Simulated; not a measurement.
# Ni4La2O8, PBEsol: a self-consistent calculation at fixed positions

Program: an electronic-structure code (development build), plane waves with its own PAW datasets. The cell is a known structure type with other elements put in, at an estimated volume. It was generated, and needn't be a real material.

## Input

Lengths are in Å, energies in eV and positions fractional. Keys for the starting density, mixing and convergence are left out.

```yaml
crystal:
  lattice:
    - [0.0, 0.0, 3.1022305]
    - [0.0, -9.86857584, 0.0]
    - [4.81112833, 0.0, 1.55111575]
  atoms:
    - { symbol: Ni, position: [0.874, 0.935, 0.252] }
    - { symbol: Ni, position: [0.126, 0.065, 0.748] }
    - { symbol: Ni, position: [0.874, 0.565, 0.252] }
    - { symbol: Ni, position: [0.126, 0.435, 0.748] }
    - { symbol: La, position: [0.616, 0.75, 0.768] }
    - { symbol: La, position: [0.384, 0.25, 0.232] }
    - { symbol: O, position: [0.5, 0.0, 0.0] }
    - { symbol: O, position: [0.5, 0.5, 0.0] }
    - { symbol: O, position: [0.94, 0.75, 0.12] }
    - { symbol: O, position: [0.06, 0.25, 0.88] }
    - { symbol: O, position: [0.764, 0.1, 0.472] }
    - { symbol: O, position: [0.236, 0.9, 0.528] }
    - { symbol: O, position: [0.764, 0.4, 0.472] }
    - { symbol: O, position: [0.236, 0.6, 0.528] }
kpoints:
  mp_grid: { grid: [6, 2, 4], shift: [0.0, 0.5, 0.0] }
magnetization:
  spin_polarized: false
scf:
  occupations: { method: fermi_dirac, width: 0.1383 }
  lower_state_search: "off"
hamiltonian:
  pseudopotentials: { kind: paw }
  xc: pbesol
basis:
  ecutwfc: 420
```

## Result

- Free energy: -40031.2606 eV per cell, -2859.3758 eV per atom (its zero depends on the PAW datasets)
- Energy extrapolated to zero smearing: -40030.9532 eV per cell
- Valence electrons: 142
- k-points at the start of the run: 14
- Spin: not polarised

Electrons near each atom are the smooth valence density's integral over a sphere (radii in Å: Ni 1.38, La 1.40, O 0.95). The spheres may overlap, only waves up to 11 Å⁻¹ are summed, and the values aren't ionic charges.

| Atom | Electrons |
|---|---|
| Ni 1 | 18.11 |
| Ni 2 | 18.11 |
| Ni 3 | 18.11 |
| Ni 4 | 18.11 |
| La 5 | 8.47 |
| La 6 | 8.47 |
| O 7 | 5.60 |
| O 8 | 5.60 |
| O 9 | 5.73 |
| O 10 | 5.73 |
| O 11 | 5.66 |
| O 12 | 5.66 |
| O 13 | 5.66 |
| O 14 | 5.66 |

Long-wave Fourier components of the smooth valence density, as its integral over the cell times exp(-iG·r), in electrons:

| h k l | d, Å | Re | Im |
|---|---|---|---|
| 0 2 0 | 4.934 | 35.6 | 0.00 |
| 0 0 1 | 4.811 | -1.79 | 0.00 |
| 0 1 1 | 4.325 | 16.6 | 0.00 |
| 0 1 -1 | 4.325 | -16.6 | 0.00 |
| 0 2 1 | 3.445 | -4.92 | 0.00 |
| 0 2 -1 | 3.445 | -4.92 | 0.00 |
| 1 0 0 | 2.953 | 32.7 | 0.00 |
| 1 0 1 | 2.953 | 32.7 | 0.00 |
| 1 1 0 | 2.829 | -12.8 | 0.00 |
| 1 1 1 | 2.829 | 12.8 | 0.00 |
| 1 -1 0 | 2.829 | 12.8 | 0.00 |
| 1 -1 1 | 2.829 | -12.8 | 0.00 |
| 0 3 1 | 2.716 | 46.5 | 0.00 |
| 0 3 -1 | 2.716 | -46.5 | 0.00 |

This state isn't known to be the ground state.
